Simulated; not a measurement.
# K2Er2Te4, PBE: a self-consistent calculation at fixed positions

Program: an electronic-structure code (development build), plane waves with its own PAW datasets. The cell is strained, with displaced atoms. It was generated, and needn't be a real material.

## Input

Lengths are in Å, energies in eV and positions fractional. Keys for the starting density, mixing and convergence are left out.

```yaml
crystal:
  lattice:
    - [6.672087, 3.782738, 0.072913]
    - [-2.261522, 3.847679, -0.072152]
    - [0.151805, -2.630308, 7.595438]
  atoms:
    - { symbol: K, position: [0.245806, 0.767999, 0.528331] }
    - { symbol: K, position: [0.765321, 0.224878, 0.502055] }
    - { symbol: Er, position: [0.004082, 0.972684, 0.988713] }
    - { symbol: Er, position: [0.529052, 0.495587, 0.023094] }
    - { symbol: Te, position: [0.127439, 0.39955, 0.788044] }
    - { symbol: Te, position: [0.602986, 0.935891, 0.797356] }
    - { symbol: Te, position: [0.378235, 0.103786, 0.219799] }
    - { symbol: Te, position: [0.859653, 0.588142, 0.209603] }
kpoints:
  mp_grid: { grid: [3, 4, 3], shift: [0.5, 0.0, 0.5] }
magnetization:
  spin_polarized: false
scf:
  occupations: { method: fermi_dirac }
  lower_state_search: "off"
hamiltonian:
  pseudopotentials: { kind: paw }
  xc: pbe
basis:
  ecutwfc: 420
```

## Result

- Free energy: -55176.4780 eV per cell, -6897.0598 eV per atom (its zero depends on the PAW datasets)
- Energy extrapolated to zero smearing: -55175.9030 eV per cell
- Valence electrons: 126
- k-points at the start of the run: 19
- Spin: not polarised

Electrons near each atom are the smooth valence density's integral over a sphere (radii in Å: K 1.40, Er 1.40, Te 1.40). The spheres may overlap, only waves up to 11 Å⁻¹ are summed, and the values aren't ionic charges.

| Atom | Electrons |
|---|---|
| K 1 | 7.89 |
| K 2 | 7.88 |
| Er 3 | 19.95 |
| Er 4 | 20.10 |
| Te 5 | 14.27 |
| Te 6 | 14.26 |
| Te 7 | 14.21 |
| Te 8 | 14.29 |

Long-wave Fourier components of the smooth valence density, as its integral over the cell times exp(-iG·r), in electrons:

| h k l | d, Å | Re | Im |
|---|---|---|---|
| 1 0 0 | 7.585 | -1.45 | 2.58 |
| 0 0 1 | 7.567 | 38.5 | -0.31 |
| 1 0 -1 | 5.803 | -5.41 | -0.38 |
| 1 0 1 | 5.000 | 3.12 | 7.75 |
| 0 1 -1 | 4.318 | -1.74 | -3.11 |
| 0 1 0 | 4.240 | 2.13 | -0.87 |
| 1 -1 0 | 3.801 | 10.0 | -7.41 |
| 2 0 0 | 3.792 | 20.9 | -5.75 |
| 1 1 -1 | 3.789 | 19.5 | 0.11 |
| 0 0 2 | 3.784 | 4.11 | -2.80 |
| 1 -1 1 | 3.717 | -0.92 | -12.7 |
| 2 0 -1 | 3.611 | 1.79 | -10.3 |
| 1 1 0 | 3.609 | 1.00 | -0.55 |
| 1 0 -2 | 3.606 | 2.92 | -1.03 |

This state isn't known to be the ground state.
